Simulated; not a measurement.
# CIMn3, a composed functional: a self-consistent calculation at fixed positions

Program: an electronic-structure code (development build), plane waves with its own PAW datasets. The cell is a known structure type with other elements put in, at an estimated volume. It was generated, and needn't be a real material.

## Input

Lengths are in Å, energies in eV and positions fractional. Keys for the starting density, mixing and convergence are left out.

```yaml
crystal:
  lattice:
    - [4.320487, 0.0, 0.0]
    - [0.0, 4.320487, 0.0]
    - [0.0, 0.0, 4.320487]
  atoms:
    - { symbol: C, position: [0.0, 0.0, 0.0] }
    - { symbol: I, position: [0.5, 0.5, 0.5] }
    - { symbol: Mn, position: [0.0, 0.5, 0.5] }
    - { symbol: Mn, position: [0.5, 0.0, 0.5] }
    - { symbol: Mn, position: [0.5, 0.5, 0.0] }
kpoints:
  mp_grid: { grid: [3, 3, 3], shift: [0, 0, 0] }
magnetization:
  spin_polarized: false
scf:
  occupations: { method: fermi_dirac }
hamiltonian:
  pseudopotentials: { kind: paw }
  xc:
    exchange: pbe
    correlation: pbe
    exx: { coeff: 0.282, omega: 0.204 }
basis:
  ecutwfc: 420
```

## Result

The hybrid ran on the mesh above. Its free energy and density were then corrected to a 4×4×4 mesh, by adding the change that a PBE run showed between the two meshes.

- Free energy: -19439.0227 eV per cell, -3887.8045 eV per atom (its zero depends on the PAW datasets)
- Valence electrons: 66
- k-points at the start of the run: 4
- Spin: not polarised

Electrons near each atom are the smooth valence density's integral over a sphere (radii in Å: C 1.06, I 1.40, Mn 1.40). The spheres may overlap, only waves up to 11 Å⁻¹ are summed, and the values aren't ionic charges.

| Atom | Electrons |
|---|---|
| C 1 | 2.98 |
| I 2 | 16.71 |
| Mn 3 | 15.04 |
| Mn 4 | 15.04 |
| Mn 5 | 15.04 |

Long-wave Fourier components of the smooth valence density, as its integral over the cell times exp(-iG·r), in electrons:

| h k l | d, Å | Re | Im |
|---|---|---|---|
| 0 0 1 | 4.321 | -22.2 | 0.00 |
| 0 1 0 | 4.321 | -22.2 | 0.00 |
| 1 0 0 | 4.321 | -22.2 | 0.00 |
| 0 1 1 | 3.055 | 1.91 | 0.00 |
| 0 1 -1 | 3.055 | 1.91 | 0.00 |
| 1 0 1 | 3.055 | 1.91 | 0.00 |
| 1 0 -1 | 3.055 | 1.91 | 0.00 |
| 1 1 0 | 3.055 | 1.91 | 0.00 |
| 1 -1 0 | 3.055 | 1.91 | 0.00 |
| 1 1 1 | 2.494 | 20.7 | 0.00 |
| 1 1 -1 | 2.494 | 20.7 | 0.00 |
| 1 -1 1 | 2.494 | 20.7 | 0.00 |
| 1 -1 -1 | 2.494 | 20.7 | 0.00 |
| 0 0 2 | 2.160 | 32.9 | 0.00 |

This state isn't known to be the ground state.
